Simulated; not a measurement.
# YbBiAu, PBE +U: a self-consistent calculation at fixed positions

Program: an electronic-structure code (development build), plane waves with its own PAW datasets. The cell is strained, with displaced atoms. It was generated, and needn't be a real material.

## Input

Lengths are in Å, energies in eV and positions fractional. Keys for the starting density, mixing and convergence are left out.

```yaml
crystal:
  lattice:
    - [0.101522, 3.573075, 3.316157]
    - [3.670234, 0.038321, 3.379358]
    - [3.657806, 3.623849, 0.050748]
  atoms:
    - { symbol: Yb, position: [0.28141, 0.127427, 0.349264] }
    - { symbol: Bi, position: [0.528471, 0.498672, 0.487795] }
    - { symbol: Au, position: [0.995705, 0.96869, 0.026976] }
kpoints:
  mp_grid: { grid: [5, 5, 5], shift: [0.5, 0.0, 0.5] }
magnetization:
  spin_polarized: false
scf:
  occupations: { method: fermi_dirac }
hamiltonian:
  pseudopotentials: { kind: paw }
  xc: pbe
  hubbard:
    projectors: all-electron-ortho-atomic
    sites: [{ species: Yb, l: f, u_eff: 7.22 }]
basis:
  ecutwfc: 420
```

## Result

- Free energy: -39340.2903 eV per cell, -13113.4301 eV per atom (its zero depends on the PAW datasets)
- Energy extrapolated to zero smearing: -39340.2562 eV per cell
- Valence electrons: 58
- k-points at the start of the run: 63
- Spin: not polarised

Electrons near each atom are the smooth valence density's integral over a sphere (radii in Å: Yb 1.40, Bi 1.40, Au 1.40). The spheres may overlap, only waves up to 11 Å⁻¹ are summed, and the values aren't ionic charges.

| Atom | Electrons |
|---|---|
| Yb 1 | 22.35 |
| Bi 2 | 12.96 |
| Au 3 | 17.78 |

Eigenvalues of the Hubbard occupation matrices (for one spin):

- Yb 1 4f: 0.99 0.99 0.99 1.00 1.00 1.00 1.00

Long-wave Fourier components of the smooth valence density, as its integral over the cell times exp(-iG·r), in electrons:

| h k l | d, Å | Re | Im |
|---|---|---|---|
| 1 1 1 | 4.110 | 5.16 | 20.9 |
| 0 1 0 | 4.056 | 17.2 | -10.9 |
| 0 0 1 | 4.029 | -7.16 | -18.6 |
| 1 0 0 | 3.957 | 0.59 | -16.3 |
| 0 1 1 | 3.611 | 4.85 | -1.50 |
| 1 0 1 | 3.579 | 10.2 | 10.5 |
| 1 1 0 | 3.321 | 6.37 | -8.17 |
| 1 1 2 | 2.574 | 28.2 | -10.6 |
| 1 -1 0 | 2.511 | 24.0 | -14.9 |
| 1 2 1 | 2.486 | 26.5 | 11.5 |
| 0 1 -1 | 2.439 | 17.4 | 17.1 |
| 2 1 1 | 2.429 | 29.1 | -4.37 |
| 1 0 -1 | 2.405 | 27.8 | 6.19 |
| 1 2 2 | 2.193 | 4.29 | -12.3 |

This state isn't known to be the ground state.
